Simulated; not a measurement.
# Mg6Sb6Ba3, a composed functional: a self-consistent calculation at fixed positions

Program: an electronic-structure code (development build), plane waves with its own PAW datasets. The cell is a slab in vacuum. It was generated, and needn't be a real material.

## Input

Lengths are in Å, energies in eV and positions fractional. Keys for the starting density, mixing and convergence are left out.

```yaml
crystal:
  lattice:
    - [4.708275, 0.0, 0.0]
    - [2.437472, -4.130196, 0.0]
    - [0.0, 0.0, 38.7799956]
  atoms:
    - { symbol: Mg, position: [0.313096, 0.306258, 0.30279047] }
    - { symbol: Mg, position: [0.301574, 0.285811, 0.50805929] }
    - { symbol: Mg, position: [0.197172, 0.377748, 0.71175306] }
    - { symbol: Mg, position: [0.63589, 0.692908, 0.23886597] }
    - { symbol: Mg, position: [0.67974, 0.654092, 0.44706461] }
    - { symbol: Mg, position: [0.576726, 0.672561, 0.65364689] }
    - { symbol: Sb, position: [0.240299, 0.378154, 0.21918517] }
    - { symbol: Sb, position: [0.288174, 0.347335, 0.41897069] }
    - { symbol: Sb, position: [0.206972, 0.418549, 0.63288301] }
    - { symbol: Sb, position: [0.639991, 0.633299, 0.3217535] }
    - { symbol: Sb, position: [0.563931, 0.722379, 0.52424028] }
    - { symbol: Sb, position: [0.456828, 0.707423, 0.72876012] }
    - { symbol: Ba, position: [0.949462, 0.065569, 0.37903818] }
    - { symbol: Ba, position: [0.902372, 0.049793, 0.57690261] }
    - { symbol: Ba, position: [0.851541, 0.04518, 0.78081483] }
kpoints:
  mp_grid: { grid: [5, 4, 1], shift: [0.0, 0.0, 0.0] }
magnetization:
  spin_polarized: false
scf:
  occupations: { method: cold, width: 0.0255 }
  lower_state_search: "off"
hamiltonian:
  pseudopotentials: { kind: paw }
  xc: { exchange: { pbe: 0.28, rpw86: 0.72 }, correlation: vwn5 }
efield:
  axis: 3
  dipole_correction: true
basis:
  ecutwfc: 420
```

## Result

- Free energy: -69307.7071 eV per cell, -4620.5138 eV per atom (its zero depends on the PAW datasets)
- Energy extrapolated to zero smearing: -69307.7075 eV per cell
- Valence electrons: 180
- k-points at the start of the run: 11
- Spin: not polarised

Electrons near each atom are the smooth valence density's integral over a sphere (radii in Å: Mg 1.40, Sb 1.40, Ba 1.40). The spheres may overlap, only waves up to 11 Å⁻¹ are summed, and the values aren't ionic charges.

| Atom | Electrons |
|---|---|
| Mg 1 | 8.88 |
| Mg 2 | 9.00 |
| Mg 3 | 8.99 |
| Mg 4 | 8.90 |
| Mg 5 | 8.88 |
| Mg 6 | 8.95 |
| Sb 7 | 13.13 |
| Sb 8 | 13.39 |
| Sb 9 | 13.36 |
| Sb 10 | 13.32 |
| Sb 11 | 13.41 |
| Sb 12 | 13.40 |
| Ba 13 | 7.49 |
| Ba 14 | 7.41 |
| Ba 15 | 7.37 |

Long-wave Fourier components of the smooth valence density, as its integral over the cell times exp(-iG·r), in electrons:

| h k l | d, Å | Re | Im |
|---|---|---|---|
| 0 0 1 | 38.780 | -87.5 | -4.00 |
| 0 0 2 | 19.390 | -31.9 | -3.13 |
| 0 0 3 | 12.927 | 16.9 | -0.02 |
| 0 0 4 | 9.695 | 26.0 | 12.1 |
| 0 0 5 | 7.756 | -3.93 | -3.80 |
| 0 0 6 | 6.463 | -8.17 | -9.70 |
| 0 0 7 | 5.540 | -11.3 | -0.81 |
| 0 0 8 | 4.848 | 3.34 | -0.48 |
| 0 0 9 | 4.309 | 11.3 | 42.2 |
| 0 1 0 | 4.130 | -42.9 | 2.85 |
| 1 1 0 | 4.126 | -34.8 | -12.2 |
| 0 1 1 | 4.107 | 9.70 | 8.07 |
| 0 1 -1 | 4.107 | 29.0 | -10.6 |
| 1 1 1 | 4.103 | 20.3 | 27.8 |

This state isn't known to be the ground state.
